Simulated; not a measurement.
# Eu3PbSn, PBEsol: a self-consistent calculation at fixed positions

Program: an electronic-structure code (development build), plane waves with its own PAW datasets. The cell is a known structure type with other elements put in, then strained and with its atoms displaced. It was generated, and needn't be a real material.

## Input

Lengths are in Å, energies in eV and positions fractional. Keys for the starting density, mixing and convergence are left out.

```yaml
crystal:
  lattice:
    - [5.390633, 0.099847, 0.060678]
    - [0.099847, 5.509738, -0.06497]
    - [0.060678, -0.06497, 5.269796]
  atoms:
    - { symbol: Eu, position: [0.482623, 0.977327, 0.962402] }
    - { symbol: Eu, position: [0.012574, 0.518835, 0.009083] }
    - { symbol: Eu, position: [0.01393, 0.028524, 0.498232] }
    - { symbol: Pb, position: [0.488467, 0.494479, 0.492705] }
    - { symbol: Sn, position: [0.009592, 0.020241, 0.009103] }
kpoints:
  mp_grid: { grid: [4, 3, 4], shift: [0.0, 0.5, 0.0] }
magnetization:
  spin_polarized: false
scf:
  occupations: { method: fermi_dirac }
  lower_state_search: "off"
hamiltonian:
  pseudopotentials: { kind: paw }
  xc: pbesol
basis:
  ecutwfc: 420
```

## Result

- Free energy: -43677.6268 eV per cell, -8735.5254 eV per atom (its zero depends on the PAW datasets)
- Energy extrapolated to zero smearing: -43676.3590 eV per cell
- Valence electrons: 79
- k-points at the start of the run: 26
- Spin: not polarised

Electrons near each atom are the smooth valence density's integral over a sphere (radii in Å: Eu 1.40, Pb 1.40, Sn 1.40). The spheres may overlap, only waves up to 11 Å⁻¹ are summed, and the values aren't ionic charges.

| Atom | Electrons |
|---|---|
| Eu 1 | 14.90 |
| Eu 2 | 14.84 |
| Eu 3 | 14.95 |
| Pb 4 | 11.99 |
| Sn 5 | 13.05 |

Long-wave Fourier components of the smooth valence density, as its integral over the cell times exp(-iG·r), in electrons:

| h k l | d, Å | Re | Im |
|---|---|---|---|
| 0 1 0 | 5.506 | 13.9 | -0.76 |
| 1 0 0 | 5.387 | 14.1 | -5.37 |
| 0 0 1 | 5.268 | 13.6 | 1.08 |
| 1 1 0 | 3.924 | 7.86 | -4.61 |
| 0 1 -1 | 3.854 | 7.94 | 1.02 |
| 1 0 1 | 3.811 | 8.19 | -4.68 |
| 1 -1 0 | 3.781 | 7.61 | 1.93 |
| 0 1 1 | 3.760 | 6.96 | 7.05 |
| 1 0 -1 | 3.723 | 7.69 | 2.47 |
| 1 1 -1 | 3.148 | -28.9 | 2.39 |
| 1 1 1 | 3.146 | -27.7 | -2.92 |
| 1 -1 1 | 3.122 | -28.8 | -3.45 |
| 1 -1 -1 | 3.024 | -28.0 | 1.91 |
| 0 2 0 | 2.753 | 39.4 | -4.10 |

This state isn't known to be the ground state.
